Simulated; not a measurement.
# Ca4O4, PBE: a self-consistent calculation at fixed positions

Program: an electronic-structure code (development build), plane waves with its own PAW datasets. The cell is disordered. It was generated, and needn't be a real material.

## Input

Lengths are in Å, energies in eV and positions fractional. Keys for the starting density, mixing and convergence are left out.

```yaml
crystal:
  lattice:
    - [6.314881, -0.911487, 0.072805]
    - [0.59199, 4.211355, 0.6848]
    - [0.844417, 0.683483, 5.221628]
  atoms:
    - { symbol: Ca, position: [0.615342, 0.460623, 0.572162] }
    - { symbol: Ca, position: [0.770213, 0.151729, 0.119673] }
    - { symbol: Ca, position: [0.240004, 0.999276, 0.945112] }
    - { symbol: Ca, position: [0.109767, 0.644589, 0.555057] }
    - { symbol: O, position: [0.934847, 0.62861, 0.18205] }
    - { symbol: O, position: [0.082904, 0.222872, 0.320676] }
    - { symbol: O, position: [0.537325, 0.700209, 0.12127] }
    - { symbol: O, position: [0.72269, 0.817092, 0.815106] }
kpoints:
  mp_grid: { grid: [3, 5, 4], shift: [0.0, 0.5, 0.5] }
magnetization:
  spin_polarized: false
scf:
  occupations: { method: fermi_dirac }
  lower_state_search: "off"
hamiltonian:
  pseudopotentials: { kind: paw }
  xc: pbe
basis:
  ecutwfc: 420
```

## Result

- Free energy: -9536.2371 eV per cell, -1192.0296 eV per atom (its zero depends on the PAW datasets)
- Energy extrapolated to zero smearing: -9536.1422 eV per cell
- Valence electrons: 64
- k-points at the start of the run: 30
- Spin: not polarised

Electrons near each atom are the smooth valence density's integral over a sphere (radii in Å: Ca 1.40, O 0.95). The spheres may overlap, only waves up to 11 Å⁻¹ are summed, and the values aren't ionic charges.

| Atom | Electrons |
|---|---|
| Ca 1 | 8.52 |
| Ca 2 | 8.54 |
| Ca 3 | 8.52 |
| Ca 4 | 8.54 |
| O 5 | 5.55 |
| O 6 | 5.49 |
| O 7 | 5.49 |
| O 8 | 5.46 |

Long-wave Fourier components of the smooth valence density, as its integral over the cell times exp(-iG·r), in electrons:

| h k l | d, Å | Re | Im |
|---|---|---|---|
| 1 0 0 | 6.301 | 5.53 | 6.48 |
| 0 0 1 | 5.020 | 4.68 | -5.64 |
| 1 0 1 | 4.267 | -1.03 | -3.40 |
| 0 1 0 | 4.100 | -2.25 | 6.62 |
| 0 1 1 | 3.796 | 9.68 | 2.43 |
| 1 0 -1 | 3.656 | -5.07 | 9.82 |
| 1 -1 0 | 3.518 | 1.41 | -2.45 |
| 1 1 1 | 3.362 | -7.03 | -7.19 |
| 1 1 0 | 3.361 | 1.10 | -6.08 |
| 1 -1 -1 | 3.152 | -5.93 | 0.29 |
| 2 0 0 | 3.151 | -4.41 | -14.8 |
| 2 0 1 | 2.881 | -4.23 | 2.44 |
| 0 1 -1 | 2.785 | 18.6 | 0.84 |
| 1 -1 1 | 2.670 | 6.45 | 5.71 |

This state isn't known to be the ground state.
